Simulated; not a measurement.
# Rh3Nd, PBEsol: a self-consistent calculation at fixed positions

Program: an electronic-structure code (development build), plane waves with its own PAW datasets. The cell is a known structure type with other elements put in, at an estimated volume. It was generated, and needn't be a real material.

## Input

Lengths are in Å, energies in eV and positions fractional. Keys for the starting density, mixing and convergence are left out.

```yaml
crystal:
  lattice:
    - [4.11039851, 0.0, 0.0]
    - [0.0, 4.11039851, 0.0]
    - [0.0, 0.0, 4.11039851]
  symmetry: { detect: false, time_reversal: true }
  atoms:
    - { symbol: Rh, position: [0.0, 0.5, 0.5], spin: 1.0 }
    - { symbol: Rh, position: [0.5, 0.0, 0.5], spin: 1.0 }
    - { symbol: Rh, position: [0.5, 0.5, 0.0], spin: 1.0 }
    - { symbol: Nd, position: [0.0, 0.0, 0.0], spin: 3.0 }
kpoints:
  mp_grid: { grid: [5, 5, 5], shift: [0.0, 0.0, 0.0] }
magnetization:
  spin_polarized: true
scf:
  occupations: { method: fermi_dirac }
  lower_state_search: standard
hamiltonian:
  pseudopotentials: { kind: paw }
  xc: pbesol
basis:
  ecutwfc: 420
```

## Result

- Free energy: -26253.2534 eV per cell, -6563.3134 eV per atom (its zero depends on the PAW datasets)
- Energy extrapolated to zero smearing: -26253.0625 eV per cell
- Valence electrons: 65
- k-points at the start of the run: 63
- Spin: collinear
- Total spin moment of the cell: about 2.0 μB

Electrons near each atom are the smooth valence density's integral over a sphere (radii in Å: Rh 1.40, Nd 1.40). The spheres may overlap, only waves up to 11 Å⁻¹ are summed, and the values aren't ionic charges. The spin moments are the program's own, from other spheres that don't overlap.

| Atom | Electrons | Spin moment, μB |
|---|---|---|
| Rh 1 | 16.18 | -0.28 |
| Rh 2 | 16.18 | -0.28 |
| Rh 3 | 16.18 | -0.28 |
| Nd 4 | 11.80 | 2.77 |

Long-wave Fourier components of the smooth valence density, as the integral over the cell of the density times exp(-iG·r), in electrons:

| h k l | d, Å | Re | Im |
|---|---|---|---|
| 0 0 1 | 4.110 | -4.09 | 0.00 |
| 0 1 0 | 4.110 | -4.09 | 0.00 |
| 1 0 0 | 4.110 | -4.09 | 0.00 |
| 0 1 1 | 2.906 | -4.13 | 0.00 |
| 0 1 -1 | 2.906 | -4.13 | 0.00 |
| 1 0 1 | 2.906 | -4.13 | 0.00 |
| 1 0 -1 | 2.906 | -4.13 | 0.00 |
| 1 1 0 | 2.906 | -4.13 | 0.00 |
| 1 -1 0 | 2.906 | -4.13 | 0.00 |
| 1 1 1 | 2.373 | 29.7 | 0.00 |
| 1 1 -1 | 2.373 | 29.7 | 0.00 |
| 1 -1 1 | 2.373 | 29.7 | 0.00 |
| 1 -1 -1 | 2.373 | 29.7 | 0.00 |
| 0 0 2 | 2.055 | 24.1 | 0.00 |

This state isn't known to be the ground state. An open f shell has many self-consistent states, and a run often ends in a higher one.
